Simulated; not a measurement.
# KZn15S16, r2SCAN: a self-consistent calculation at fixed positions

Program: an electronic-structure code (development build), plane waves with its own PAW datasets. The cell is a crystal's, with a point defect. It was generated, and needn't be a real material.

## Input

Lengths are in Å, energies in eV and positions fractional. Keys for the starting density, mixing and convergence are left out.

```yaml
crystal:
  lattice:
    - [-5.47564481, 5.47564481, 5.47564481]
    - [5.47564481, -5.47564481, 5.47564481]
    - [5.47564481, 5.47564481, -5.47564481]
  atoms:
    - { symbol: K, position: [0.0, 0.0, 0.0] }
    - { symbol: Zn, position: [0.0, 0.25, 0.75] }
    - { symbol: Zn, position: [0.0, 0.5, 0.5] }
    - { symbol: Zn, position: [0.0, 0.75, 0.25] }
    - { symbol: Zn, position: [0.25, 0.0, 0.75] }
    - { symbol: Zn, position: [0.25, 0.25, 0.5] }
    - { symbol: Zn, position: [0.25, 0.5, 0.25] }
    - { symbol: Zn, position: [0.25, 0.75, 0.0] }
    - { symbol: Zn, position: [0.5, 0.0, 0.5] }
    - { symbol: Zn, position: [0.5, 0.25, 0.25] }
    - { symbol: Zn, position: [0.5, 0.5, 0.0] }
    - { symbol: Zn, position: [0.5, 0.75, 0.75] }
    - { symbol: Zn, position: [0.75, 0.0, 0.25] }
    - { symbol: Zn, position: [0.75, 0.25, 0.0] }
    - { symbol: Zn, position: [0.75, 0.5, 0.75] }
    - { symbol: Zn, position: [0.75, 0.75, 0.5] }
    - { symbol: S, position: [0.259816155, 0.259816155, 0.259816155], spin: 0.25 }
    - { symbol: S, position: [0.25, 0.5, 0.0] }
    - { symbol: S, position: [0.25, 0.75, 0.75] }
    - { symbol: S, position: [0.25, 0.0, 0.5] }
    - { symbol: S, position: [0.5, 0.25, 0.0] }
    - { symbol: S, position: [0.5, 0.5, 0.75] }
    - { symbol: S, position: [0.5, 0.75, 0.5] }
    - { symbol: S, position: [0.5, 0.0, 0.25] }
    - { symbol: S, position: [0.75, 0.25, 0.75] }
    - { symbol: S, position: [0.75, 0.5, 0.5] }
    - { symbol: S, position: [0.75, 0.75, 0.25] }
    - { symbol: S, position: [0.740183845, 0.0, 0.0], spin: 0.25 }
    - { symbol: S, position: [0.0, 0.25, 0.5] }
    - { symbol: S, position: [0.0, 0.5, 0.25] }
    - { symbol: S, position: [0.0, 0.740183845, 0.0], spin: 0.25 }
    - { symbol: S, position: [0.0, 0.0, 0.740183845], spin: 0.25 }
kpoints:
  mp_grid: { grid: [3, 3, 3], shift: [0.5, 0.5, 0.5] }
magnetization:
  spin_polarized: true
scf:
  occupations: { method: gaussian, width: 0.0103 }
hamiltonian:
  pseudopotentials: { kind: paw }
  xc: r2scan
basis:
  ecutwfc: 500
```

## Result

- Free energy: -65947.6165 eV per cell, -2060.8630 eV per atom (its zero depends on the PAW datasets)
- Energy extrapolated to zero smearing: -65947.6161 eV per cell
- Valence electrons: 285
- k-points at the start of the run: 4
- Spin: collinear

Electrons near each atom are the smooth valence density's integral over a sphere (radii in Å: K 1.40, Zn 1.40, S 1.32). The spheres may overlap, only waves up to 11 Å⁻¹ are summed, and the values aren't ionic charges. The spin moments are the program's own, from other spheres that don't overlap.

| Atom | Electrons | Spin moment, μB |
|---|---|---|
| K 1 | 8.36 | 0.03 |
| Zn 2 | 11.39 | 0.01 |
| Zn 3 | 11.36 | 0.00 |
| Zn 4 | 11.39 | 0.01 |
| Zn 5 | 11.39 | 0.01 |
| Zn 6 | 11.39 | 0.01 |
| Zn 7 | 11.39 | 0.01 |
| Zn 8 | 11.39 | 0.01 |
| Zn 9 | 11.36 | 0.00 |
| Zn 10 | 11.39 | 0.01 |
| Zn 11 | 11.36 | 0.00 |
| Zn 12 | 11.39 | 0.01 |
| Zn 13 | 11.39 | 0.01 |
| Zn 14 | 11.39 | 0.01 |
| Zn 15 | 11.39 | 0.01 |
| Zn 16 | 11.39 | 0.01 |
| S 17 | 5.46 | 0.09 |
| S 18 | 5.43 | 0.02 |
| S 19 | 5.43 | 0.02 |
| S 20 | 5.43 | 0.02 |
| S 21 | 5.43 | 0.02 |
| S 22 | 5.43 | 0.02 |
| S 23 | 5.43 | 0.02 |
| S 24 | 5.43 | 0.02 |
| S 25 | 5.43 | 0.02 |
| S 26 | 5.43 | 0.02 |
| S 27 | 5.43 | 0.02 |
| S 28 | 5.46 | 0.09 |
| S 29 | 5.43 | 0.02 |
| S 30 | 5.43 | 0.02 |
| S 31 | 5.46 | 0.09 |
| S 32 | 5.46 | 0.09 |

Long-wave Fourier components of the smooth valence density, as its integral over the cell times exp(-iG·r), in electrons:

| h k l | d, Å | Re | Im |
|---|---|---|---|
| 0 0 1 | 7.744 | -3.74 | 0.00 |
| 0 1 0 | 7.744 | -3.74 | 0.00 |
| 0 1 -1 | 7.744 | -3.74 | 0.00 |
| 1 0 0 | 7.744 | -3.74 | 0.00 |
| 1 0 -1 | 7.744 | -3.74 | 0.00 |
| 1 -1 0 | 7.744 | -3.74 | 0.00 |
| 1 1 -1 | 5.476 | -4.41 | 0.00 |
| 1 -1 1 | 5.476 | -4.41 | 0.00 |
| 1 -1 -1 | 5.476 | -4.41 | 0.00 |
| 0 1 1 | 4.471 | -3.71 | 0.62 |
| 0 1 -2 | 4.471 | -3.71 | 0.62 |
| 0 2 -1 | 4.471 | -3.71 | -0.62 |
| 1 0 1 | 4.471 | -3.71 | 0.62 |
| 1 0 -2 | 4.471 | -3.71 | 0.62 |

This state isn't known to be the ground state.
